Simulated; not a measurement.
# Sr2LiAlO6, a composed functional: a self-consistent calculation at fixed positions

Program: an electronic-structure code (development build), plane waves with its own PAW datasets. The cell is a known structure type with other elements put in, then strained and with its atoms displaced. It was generated, and needn't be a real material.

## Input

Lengths are in Å, energies in eV and positions fractional. Keys for the starting density, mixing and convergence are left out.

```yaml
crystal:
  lattice:
    - [-0.010764, 5.541398, -0.058382]
    - [5.454284, -0.011127, -0.001731]
    - [2.721116, 2.806034, -3.866535]
  atoms:
    - { symbol: Sr, position: [0.243258, 0.74387, 0.514646] }
    - { symbol: Sr, position: [0.75966, 0.250721, 0.490189] }
    - { symbol: Li, position: [0.994185, 0.998979, 0.011796] }
    - { symbol: Al, position: [0.49387, 0.484383, 0.009591] }
    - { symbol: O, position: [0.268789, 0.236155, 0.503542] }
    - { symbol: O, position: [0.747113, 0.769807, 0.493601] }
    - { symbol: O, position: [0.213407, 0.262825, 0.014839] }
    - { symbol: O, position: [0.7812, 0.72233, 0.00251] }
    - { symbol: O, position: [0.25741, 0.780331, 0.99307] }
    - { symbol: O, position: [0.719373, 0.216908, 0.016674] }
kpoints:
  mp_grid: { grid: [4, 4, 5], shift: [0.0, 0.5, 0.0] }
magnetization:
  spin_polarized: false
scf:
  occupations: { method: fermi_dirac }
  lower_state_search: "off"
hamiltonian:
  pseudopotentials: { kind: paw }
  xc: { exchange: r2scan, correlation: pbe }
basis:
  ecutwfc: 500
```

## Result

- Free energy: -11270.1573 eV per cell, -1127.0157 eV per atom (its zero depends on the PAW datasets)
- Energy extrapolated to zero smearing: -11269.9631 eV per cell
- Valence electrons: 62
- k-points at the start of the run: 40
- Spin: not polarised

Electrons near each atom are the smooth valence density's integral over a sphere (radii in Å: Sr 1.40, Li 1.40, Al 1.40, O 0.95). The spheres may overlap, only waves up to 11 Å⁻¹ are summed, and the values aren't ionic charges.

| Atom | Electrons |
|---|---|
| Sr 1 | 8.05 |
| Sr 2 | 8.06 |
| Li 3 | 4.77 |
| Al 4 | 3.28 |
| O 5 | 5.58 |
| O 6 | 5.56 |
| O 7 | 5.60 |
| O 8 | 5.55 |
| O 9 | 5.53 |
| O 10 | 5.59 |

Long-wave Fourier components of the smooth valence density, as its integral over the cell times exp(-iG·r), in electrons:

| h k l | d, Å | Re | Im |
|---|---|---|---|
| 1 0 1 | 4.537 | 3.83 | -0.19 |
| 1 0 0 | 4.447 | 2.00 | 0.02 |
| 0 1 1 | 4.446 | -0.93 | -0.24 |
| 0 1 0 | 4.445 | 2.67 | -0.23 |
| 1 -1 0 | 3.895 | 0.69 | -0.94 |
| 1 1 1 | 3.879 | 1.03 | -0.09 |
| 0 0 1 | 3.836 | 1.42 | -1.00 |
| 2 0 1 | 2.770 | 2.75 | -1.86 |
| 1 -1 1 | 2.753 | 1.90 | -1.25 |
| 1 1 2 | 2.748 | 1.91 | 0.61 |
| 0 2 1 | 2.727 | 2.60 | -0.34 |
| 1 -1 -1 | 2.713 | 1.37 | -0.16 |
| 1 1 0 | 2.707 | 1.44 | 0.89 |
| 2 -1 1 | 2.368 | 7.01 | -0.43 |

This state isn't known to be the ground state.
